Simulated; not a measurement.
# Fe2Se2, r2SCAN: a self-consistent calculation at fixed positions

Program: an electronic-structure code (development build), plane waves with its own PAW datasets. The cell is a known structure type with other elements put in, at an estimated volume. It was generated, and needn't be a real material.

## Input

Lengths are in Å, energies in eV and positions fractional. Keys for the starting density, mixing and convergence are left out.

```yaml
crystal:
  lattice:
    - [5.29511323, 2.64755662, 2.64755662]
    - [2.64755662, 5.29511323, 2.64755662]
    - [2.64755662, 2.64755662, 5.29511323]
  atoms:
    - { symbol: Fe, position: [0.0, 0.0, 0.0], spin: 4.0 }
    - { symbol: Fe, position: [0.5, 0.5, 0.5], spin: 4.0 }
    - { symbol: Se, position: [0.25, 0.25, 0.25] }
    - { symbol: Se, position: [0.75, 0.75, 0.75] }
kpoints:
  mp_grid: { grid: [6, 6, 6], shift: [0.0, 0.0, 0.0] }
magnetization:
  spin_polarized: true
scf:
  occupations: { method: fermi_dirac, width: 0.0378 }
hamiltonian:
  pseudopotentials: { kind: paw }
  xc: r2scan
basis:
  ecutwfc: 500
```

## Result

- Free energy: -19928.8321 eV per cell, -4982.2080 eV per atom (its zero depends on the PAW datasets)
- Energy extrapolated to zero smearing: -19928.8320 eV per cell
- Valence electrons: 64
- k-points at the start of the run: 112 (the crystal's symmetry wasn't imposed)
- Spin: collinear
- Total spin moment of the cell: about 0.0 μB

Electrons near each atom are the smooth valence density's integral over a sphere (radii in Å: Fe 1.40, Se 1.40). The spheres may overlap, only waves up to 11 Å⁻¹ are summed, and the values aren't ionic charges. The spin moments are the program's own, from other spheres that don't overlap.

| Atom | Electrons | Spin moment, μB |
|---|---|---|
| Fe 1 | 15.12 | 3.37 |
| Fe 2 | 15.12 | -3.37 |
| Se 3 | 15.25 | 0.00 |
| Se 4 | 15.25 | 0.00 |

Long-wave Fourier components of the smooth valence density, as the integral over the cell of the density times exp(-iG·r), in electrons:

| h k l | d, Å | Re | Im |
|---|---|---|---|
| 0 0 1 | 3.193 | -0.07 | 0.00 |
| 1 0 0 | 3.193 | 0.07 | 0.00 |
| 2 2 2 | 3.057 | 0.77 | 0.00 |
| 1 0 1 | 3.057 | 0.85 | 0.00 |
| 1 1 0 | 3.057 | 0.76 | 0.00 |
| 0 1 1 | 3.057 | 0.76 | 0.00 |
| 1 1 2 | 2.648 | 41.0 | 0.00 |
| 1 2 1 | 2.648 | 41.0 | 0.00 |
| 2 1 1 | 2.648 | 41.0 | 0.00 |
| 2 2 1 | 2.430 | -0.13 | 0.00 |
| 1 2 2 | 2.430 | 0.13 | 0.00 |
| 2 2 3 | 2.038 | -0.02 | 0.00 |
| 3 3 2 | 1.872 | 30.2 | 0.00 |
| 3 2 3 | 1.872 | 30.5 | 0.00 |

This state isn't known to be the ground state.
